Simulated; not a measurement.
# Cd2Sb2Ca, r2SCAN: a self-consistent calculation at fixed positions

Program: an electronic-structure code (development build), plane waves with its own PAW datasets. The cell is strained, with displaced atoms. It was generated, and needn't be a real material.

## Input

Lengths are in Å, energies in eV and positions fractional. Keys for the starting density, mixing and convergence are left out.

```yaml
crystal:
  lattice:
    - [2.342133, 3.99796, 0.034393]
    - [-2.390724, 4.026015, -0.013346]
    - [0.078011, 0.019857, 7.666919]
  atoms:
    - { symbol: Cd, position: [0.356795, 0.369507, 0.622866] }
    - { symbol: Cd, position: [0.691095, 0.647593, 0.37158] }
    - { symbol: Sb, position: [0.37616, 0.350603, 0.245054] }
    - { symbol: Sb, position: [0.641966, 0.675097, 0.753331] }
    - { symbol: Ca, position: [0.945623, 0.026121, 0.97728] }
kpoints:
  mp_grid: { grid: [5, 5, 3], shift: [0.0, 0.5, 0.0] }
magnetization:
  spin_polarized: false
scf:
  occupations: { method: gaussian, width: 0.0933 }
  lower_state_search: "off"
hamiltonian:
  pseudopotentials: { kind: paw }
  xc: r2scan
basis:
  ecutwfc: 500
```

## Result

- Free energy: -31358.7044 eV per cell, -6271.7409 eV per atom (its zero depends on the PAW datasets)
- Energy extrapolated to zero smearing: -31358.7044 eV per cell
- Valence electrons: 80
- k-points at the start of the run: 38
- Spin: not polarised

Electrons near each atom are the smooth valence density's integral over a sphere (radii in Å: Cd 1.40, Sb 1.40, Ca 1.40). The spheres may overlap, only waves up to 11 Å⁻¹ are summed, and the values aren't ionic charges.

| Atom | Electrons |
|---|---|
| Cd 1 | 18.77 |
| Cd 2 | 18.75 |
| Sb 3 | 13.26 |
| Sb 4 | 13.30 |
| Ca 5 | 8.35 |

Long-wave Fourier components of the smooth valence density, as its integral over the cell times exp(-iG·r), in electrons:

| h k l | d, Å | Re | Im |
|---|---|---|---|
| 0 0 1 | 7.666 | -16.8 | 0.77 |
| 0 1 0 | 4.098 | -25.2 | 0.92 |
| 1 0 0 | 4.054 | -23.9 | 5.52 |
| 1 1 0 | 4.012 | -10.0 | 4.25 |
| 0 0 2 | 3.833 | -15.2 | 1.68 |
| 0 1 -1 | 3.636 | 20.5 | -3.21 |
| 1 0 1 | 3.614 | 18.7 | -0.02 |
| 0 1 1 | 3.592 | 18.4 | 0.12 |
| 1 1 1 | 3.562 | 12.8 | 1.77 |
| 1 0 -1 | 3.555 | 13.0 | 1.67 |
| 1 1 -1 | 3.547 | 13.1 | -2.90 |
| 0 1 -2 | 2.820 | 34.1 | -4.94 |
| 1 0 2 | 2.814 | -7.17 | 5.19 |
| 1 1 2 | 2.779 | 33.8 | -2.40 |

This state isn't known to be the ground state.
